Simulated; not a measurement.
# IHg, r2SCAN: a self-consistent calculation at fixed positions

Program: an electronic-structure code (development build), plane waves with its own PAW datasets. The cell is a known structure type with other elements put in, at an estimated volume. It was generated, and needn't be a real material.

## Input

Lengths are in Å, energies in eV and positions fractional. Keys for the starting density, mixing and convergence are left out.

```yaml
crystal:
  lattice:
    - [4.064601, 0.0, 0.0]
    - [0.0, 4.064601, 0.0]
    - [0.0, 0.0, 4.064601]
  atoms:
    - { symbol: I, position: [0.5, 0.5, 0.5] }
    - { symbol: Hg, position: [0.0, 0.0, 0.0] }
kpoints:
  mp_grid: { grid: [5, 5, 5], shift: [0.5, 0.5, 0.5] }
magnetization:
  spin_polarized: false
scf:
  occupations: { method: fermi_dirac }
  lower_state_search: "off"
hamiltonian:
  pseudopotentials: { kind: paw }
  xc: r2scan
basis:
  ecutwfc: 500
```

## Result

- Free energy: -21355.8259 eV per cell, -10677.9130 eV per atom (its zero depends on the PAW datasets)
- Energy extrapolated to zero smearing: -21355.8128 eV per cell
- Valence electrons: 37
- k-points at the start of the run: 10
- Spin: not polarised

Electrons near each atom are the smooth valence density's integral over a sphere (radii in Å: I 1.40, Hg 1.40). The spheres may overlap, only waves up to 11 Å⁻¹ are summed, and the values aren't ionic charges.

| Atom | Electrons |
|---|---|
| I 1 | 14.99 |
| Hg 2 | 18.39 |

Long-wave Fourier components of the smooth valence density, as the integral over the cell of the density times exp(-iG·r), in electrons:

| h k l | d, Å | Re | Im |
|---|---|---|---|
| 0 0 1 | 4.065 | 2.73 | 0.00 |
| 0 1 0 | 4.065 | 2.73 | 0.00 |
| 1 0 0 | 4.065 | 2.73 | 0.00 |
| 0 1 1 | 2.874 | 21.8 | 0.00 |
| 0 1 -1 | 2.874 | 21.8 | 0.00 |
| 1 0 1 | 2.874 | 21.8 | 0.00 |
| 1 0 -1 | 2.874 | 21.8 | 0.00 |
| 1 1 0 | 2.874 | 21.8 | 0.00 |
| 1 -1 0 | 2.874 | 21.8 | 0.00 |
| 1 1 1 | 2.347 | 1.94 | 0.00 |
| 1 1 -1 | 2.347 | 1.94 | 0.00 |
| 1 -1 1 | 2.347 | 1.94 | 0.00 |
| 1 -1 -1 | 2.347 | 1.94 | 0.00 |
| 0 0 2 | 2.032 | 14.6 | 0.00 |

This state isn't known to be the ground state.
